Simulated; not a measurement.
# Pb3Th, r2SCAN: a self-consistent calculation at fixed positions

Program: an electronic-structure code (development build), plane waves with its own PAW datasets. The cell is strained, with displaced atoms. It was generated, and needn't be a real material.

## Input

Lengths are in Å, energies in eV and positions fractional. Keys for the starting density, mixing and convergence are left out.

```yaml
crystal:
  lattice:
    - [4.909096, -0.061307, -0.066171]
    - [-0.061307, 4.777943, -0.037665]
    - [-0.066171, -0.037665, 4.799929]
  atoms:
    - { symbol: Pb, position: [0.977714, 0.493192, 0.471716] }
    - { symbol: Pb, position: [0.435349, 0.981443, 0.505719] }
    - { symbol: Pb, position: [0.459281, 0.493826, 0.030688] }
    - { symbol: Th, position: [0.055917, 0.035971, 0.006288] }
kpoints:
  mp_grid: { grid: [4, 4, 4], shift: [0.5, 0.0, 0.0] }
magnetization:
  spin_polarized: false
scf:
  occupations: { method: cold, width: 0.0736 }
  lower_state_search: "off"
hamiltonian:
  pseudopotentials: { kind: paw }
  xc: r2scan
basis:
  ecutwfc: 500
```

## Result

- Free energy: -49007.1332 eV per cell, -12251.7833 eV per atom (its zero depends on the PAW datasets)
- Energy extrapolated to zero smearing: -49007.1326 eV per cell
- Valence electrons: 54
- k-points at the start of the run: 32
- Spin: not polarised

Electrons near each atom are the smooth valence density's integral over a sphere (radii in Å: Pb 1.40, Th 1.40). The spheres may overlap, only waves up to 11 Å⁻¹ are summed, and the values aren't ionic charges.

| Atom | Electrons |
|---|---|
| Pb 1 | 12.16 |
| Pb 2 | 12.20 |
| Pb 3 | 12.20 |
| Th 4 | 8.61 |

Long-wave Fourier components of the smooth valence density, as its integral over the cell times exp(-iG·r), in electrons:

| h k l | d, Å | Re | Im |
|---|---|---|---|
| 1 0 0 | 4.907 | -2.62 | -8.15 |
| 0 0 1 | 4.798 | -3.31 | -3.85 |
| 0 1 0 | 4.776 | -3.55 | -1.31 |
| 1 0 -1 | 3.479 | -3.99 | -1.31 |
| 1 -1 0 | 3.467 | -3.61 | -2.13 |
| 0 1 -1 | 3.413 | -3.60 | -5.26 |
| 1 0 1 | 3.384 | -4.35 | -2.03 |
| 1 1 0 | 3.379 | -3.77 | -5.97 |
| 0 1 1 | 3.358 | -4.09 | 1.18 |
| 1 -1 -1 | 2.821 | 23.3 | 4.18 |
| 1 1 -1 | 2.803 | 21.8 | 5.28 |
| 1 -1 1 | 2.800 | 23.5 | 3.22 |
| 1 1 1 | 2.724 | 21.3 | 4.41 |
| 2 0 0 | 2.453 | 16.5 | 7.25 |

This state isn't known to be the ground state.
